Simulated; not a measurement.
# B2Re6, PBE with spin-orbit coupling: a self-consistent calculation at fixed positions

Program: an electronic-structure code (development build), plane waves with its own PAW datasets. The cell is strained, with displaced atoms. It was generated, and needn't be a real material.

## Input

Lengths are in Å, energies in eV and positions fractional. Keys for the starting density, mixing and convergence are left out.

```yaml
crystal:
  lattice:
    - [2.855842, -0.013359, 0.012081]
    - [1.449446, -4.59275, -0.01026]
    - [-0.030341, -0.025407, -7.196022]
  atoms:
    - { symbol: B, position: [0.692075, 0.552949, 0.766824] }
    - { symbol: B, position: [0.2627, 0.461383, 0.234618] }
    - { symbol: Re, position: [0.44301, 0.144353, 0.735372], spin: 2, spin_axis: [-0.00422, -0.00353, -0.99998] }
    - { symbol: Re, position: [0.547488, 0.87681, 0.239916], spin: 2, spin_axis: [-0.00422, -0.00353, -0.99998] }
    - { symbol: Re, position: [0.085012, 0.719718, 0.924741], spin: 2, spin_axis: [-0.00422, -0.00353, -0.99998] }
    - { symbol: Re, position: [0.878484, 0.258871, 0.450405], spin: 2, spin_axis: [-0.00422, -0.00353, -0.99998] }
    - { symbol: Re, position: [0.900594, 0.226792, 0.071353], spin: 2, spin_axis: [-0.00422, -0.00353, -0.99998] }
    - { symbol: Re, position: [0.223625, 0.693181, 0.517438], spin: 2, spin_axis: [-0.00422, -0.00353, -0.99998] }
kpoints:
  mp_grid: { grid: [7, 4, 3], shift: [0.0, 0.5, 0.0] }
magnetization:
  noncollinear: true
  spin_orbit: true
scf:
  occupations: { method: fermi_dirac }
hamiltonian:
  pseudopotentials: { kind: paw_fr }
  xc: pbe
basis:
  ecutwfc: 420
```

## Result

- Free energy: -65679.5624 eV per cell, -8209.9453 eV per atom (its zero depends on the PAW datasets)
- Energy extrapolated to zero smearing: -65679.4945 eV per cell
- Valence electrons: 96
- k-points at the start of the run: 84
- Spin: spinor wavefunctions, with every site's spin moment under 0.01 μB

Electrons near each atom are the smooth valence density's integral over a sphere (radii in Å: B 1.15, Re 1.40). The spheres may overlap, only waves up to 11 Å⁻¹ are summed, and the values aren't ionic charges.

| Atom | Electrons |
|---|---|
| B 1 | 3.62 |
| B 2 | 3.39 |
| Re 3 | 14.04 |
| Re 4 | 14.37 |
| Re 5 | 14.41 |
| Re 6 | 14.47 |
| Re 7 | 14.45 |
| Re 8 | 14.37 |

Long-wave Fourier components of the smooth valence density, as its integral over the cell times exp(-iG·r), in electrons:

| h k l | d, Å | Re | Im |
|---|---|---|---|
| 0 0 1 | 7.196 | -1.90 | -2.36 |
| 0 1 0 | 4.586 | 6.00 | -1.62 |
| 0 1 1 | 3.880 | 4.19 | -1.53 |
| 0 1 -1 | 3.855 | 2.35 | 4.01 |
| 0 0 2 | 3.598 | 6.63 | 0.92 |
| 0 1 2 | 2.841 | -17.7 | -2.37 |
| 0 1 -2 | 2.821 | -4.03 | 4.35 |
| 1 1 0 | 2.734 | 5.83 | 0.14 |
| 1 0 0 | 2.719 | 4.38 | -2.09 |
| 1 1 -1 | 2.561 | 7.94 | 3.59 |
| 1 0 -1 | 2.552 | -3.15 | 4.29 |
| 1 1 1 | 2.551 | -15.1 | 1.07 |
| 1 0 1 | 2.535 | 12.2 | 1.78 |
| 0 0 3 | 2.399 | -7.48 | -2.82 |

This state isn't known to be the ground state.
